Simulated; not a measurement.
# VC, PBE: a self-consistent calculation at fixed positions

Program: an electronic-structure code (development build), plane waves with its own PAW datasets. The cell matches entry 9008764 of the Crystallography Open Database, at 0.984 times its volume per atom.

## Input

Lengths are in Å, energies in eV and positions fractional. Keys for the starting density, mixing and convergence are left out.

```yaml
crystal:
  lattice:
    - [0.0, 2.080005, 2.080005]
    - [2.080005, 0.0, 2.080005]
    - [2.080005, 2.080005, 0.0]
  atoms:
    - { symbol: V, position: [0.0, 0.0, 0.0] }
    - { symbol: C, position: [0.5, 0.5, 0.5] }
kpoints:
  mp_grid: { grid: [7, 7, 7], shift: [0.0, 0.0, 0.0] }
magnetization:
  spin_polarized: false
scf:
  occupations: { method: fermi_dirac }
  lower_state_search: "off"
hamiltonian:
  pseudopotentials: { kind: paw }
  xc: pbe
basis:
  ecutwfc: 420
```

## Result

- Free energy: -3164.2362 eV per cell, -1582.1181 eV per atom (its zero depends on the PAW datasets)
- Energy extrapolated to zero smearing: -3164.2130 eV per cell
- Valence electrons: 17
- k-points at the start of the run: 20
- Spin: not polarised

Electrons near each atom are the smooth valence density's integral over a sphere (radii in Å: V 1.40, C 1.06). The spheres may overlap, only waves up to 11 Å⁻¹ are summed, and the values aren't ionic charges.

| Atom | Electrons |
|---|---|
| V 1 | 13.08 |
| C 2 | 4.02 |

Long-wave Fourier components of the smooth valence density, as its integral over the cell times exp(-iG·r), in electrons:

| h k l | d, Å | Re | Im |
|---|---|---|---|
| 0 0 1 | 2.402 | 5.12 | 0.00 |
| 0 1 0 | 2.402 | 5.12 | 0.00 |
| 1 0 0 | 2.402 | 5.12 | 0.00 |
| 1 1 1 | 2.402 | 5.12 | 0.00 |
| 0 1 1 | 2.080 | 7.26 | 0.00 |
| 1 0 1 | 2.080 | 7.26 | 0.00 |
| 1 1 0 | 2.080 | 7.26 | 0.00 |
| 0 1 -1 | 1.471 | 3.98 | 0.00 |
| 1 0 -1 | 1.471 | 3.98 | 0.00 |
| 1 1 2 | 1.471 | 3.98 | 0.00 |
| 1 2 1 | 1.471 | 3.98 | 0.00 |
| 1 -1 0 | 1.471 | 3.98 | 0.00 |
| 2 1 1 | 1.471 | 3.98 | 0.00 |
| 0 1 2 | 1.254 | 2.38 | 0.00 |

This state isn't known to be the ground state.
